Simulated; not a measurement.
# Rb4Nb4O12, PBE: a self-consistent calculation at fixed positions

Program: an electronic-structure code (development build), plane waves with its own PAW datasets. The cell is disordered. It was generated, and needn't be a real material.

## Input

Lengths are in Å, energies in eV and positions fractional. Keys for the starting density, mixing and convergence are left out.

```yaml
crystal:
  lattice:
    - [6.158082, 0.847715, -0.864267]
    - [-0.233398, 6.064335, 0.362537]
    - [-1.268198, -0.358889, 7.808649]
  atoms:
    - { symbol: Rb, position: [0.942289, 0.115306, 0.375837] }
    - { symbol: Rb, position: [0.701096, 0.662807, 0.186126] }
    - { symbol: Rb, position: [0.05802, 0.87306, 0.794124] }
    - { symbol: Rb, position: [0.366607, 0.19021, 0.118779] }
    - { symbol: Nb, position: [0.434043, 0.495283, 0.828133], spin: 1.0 }
    - { symbol: Nb, position: [0.86055, 0.29146, 0.92586], spin: 1.0 }
    - { symbol: Nb, position: [0.121003, 0.557937, 0.50494], spin: 1.0 }
    - { symbol: Nb, position: [0.700383, 0.595754, 0.573385], spin: 1.0 }
    - { symbol: O, position: [0.461785, 0.362392, 0.579251] }
    - { symbol: O, position: [0.638674, 0.924652, 0.787364] }
    - { symbol: O, position: [0.477216, 0.841457, 0.892149] }
    - { symbol: O, position: [0.21215, 0.82059, 0.198543] }
    - { symbol: O, position: [0.34472, 0.198359, 0.432652] }
    - { symbol: O, position: [0.356048, 0.690084, 0.384541] }
    - { symbol: O, position: [0.336183, 0.149153, 0.796677] }
    - { symbol: O, position: [0.666397, 0.007964, 0.600352] }
    - { symbol: O, position: [0.557084, 0.18168, 0.738506] }
    - { symbol: O, position: [0.435342, 0.435184, 0.376979] }
    - { symbol: O, position: [0.368825, 0.947877, 0.378032] }
    - { symbol: O, position: [0.282672, 0.642066, 0.069503] }
kpoints:
  mp_grid: { grid: [3, 3, 3], shift: [0.0, 0.0, 0.5] }
magnetization:
  spin_polarized: true
scf:
  occupations: { method: gaussian, width: 0.015 }
hamiltonian:
  pseudopotentials: { kind: paw }
  xc: pbe
basis:
  ecutwfc: 420
```

## Result

- Free energy: -38036.3280 eV per cell, -1901.8164 eV per atom (its zero depends on the PAW datasets)
- Energy extrapolated to zero smearing: -38036.3276 eV per cell
- Valence electrons: 160
- k-points at the start of the run: 14
- Spin: collinear
- Total spin moment of the cell: about 4.3 μB

Electrons near each atom are the smooth valence density's integral over a sphere (radii in Å: Rb 1.40, Nb 1.40, O 0.95). The spheres may overlap, only waves up to 11 Å⁻¹ are summed, and the values aren't ionic charges. The spin moments are the program's own, from other spheres that don't overlap.

| Atom | Electrons | Spin moment, μB |
|---|---|---|
| Rb 1 | 7.57 | 0.04 |
| Rb 2 | 7.64 | 0.04 |
| Rb 3 | 7.71 | 0.03 |
| Rb 4 | 7.66 | 0.01 |
| Nb 5 | 11.50 | -0.10 |
| Nb 6 | 11.27 | 1.06 |
| Nb 7 | 11.41 | 0.85 |
| Nb 8 | 11.30 | -0.06 |
| O 9 | 5.83 | 0.04 |
| O 10 | 5.61 | -0.10 |
| O 11 | 5.61 | -0.05 |
| O 12 | 5.53 | 0.04 |
| O 13 | 5.64 | 0.03 |
| O 14 | 5.75 | 0.01 |
| O 15 | 5.57 | 0.04 |
| O 16 | 5.56 | -0.09 |
| O 17 | 5.73 | -0.02 |
| O 18 | 5.70 | 0.03 |
| O 19 | 5.64 | 0.02 |
| O 20 | 5.54 | -0.02 |

Long-wave Fourier components of the smooth valence density, as the integral over the cell of the density times exp(-iG·r), in electrons:

| h k l | d, Å | Re | Im |
|---|---|---|---|
| 0 0 1 | 7.548 | -13.9 | 15.1 |
| 0 1 0 | 6.048 | -9.06 | 1.22 |
| 1 0 0 | 5.959 | -32.3 | -13.7 |
| 1 0 -1 | 5.566 | 18.7 | 10.8 |
| 0 1 1 | 4.836 | 16.4 | -0.06 |
| 0 1 -1 | 4.612 | -0.62 | -3.00 |
| 1 1 0 | 4.473 | 7.19 | 4.99 |
| 1 1 -1 | 4.217 | 20.5 | -8.87 |
| 1 0 1 | 4.112 | -13.5 | -7.96 |
| 1 -1 0 | 4.049 | 1.02 | -1.26 |
| 1 -1 -1 | 3.984 | -6.76 | 3.31 |
| 0 0 2 | 3.774 | 1.52 | 17.1 |
| 1 0 -2 | 3.740 | -3.08 | 0.69 |
| 1 1 1 | 3.562 | -3.52 | -15.5 |

This state isn't known to be the ground state.
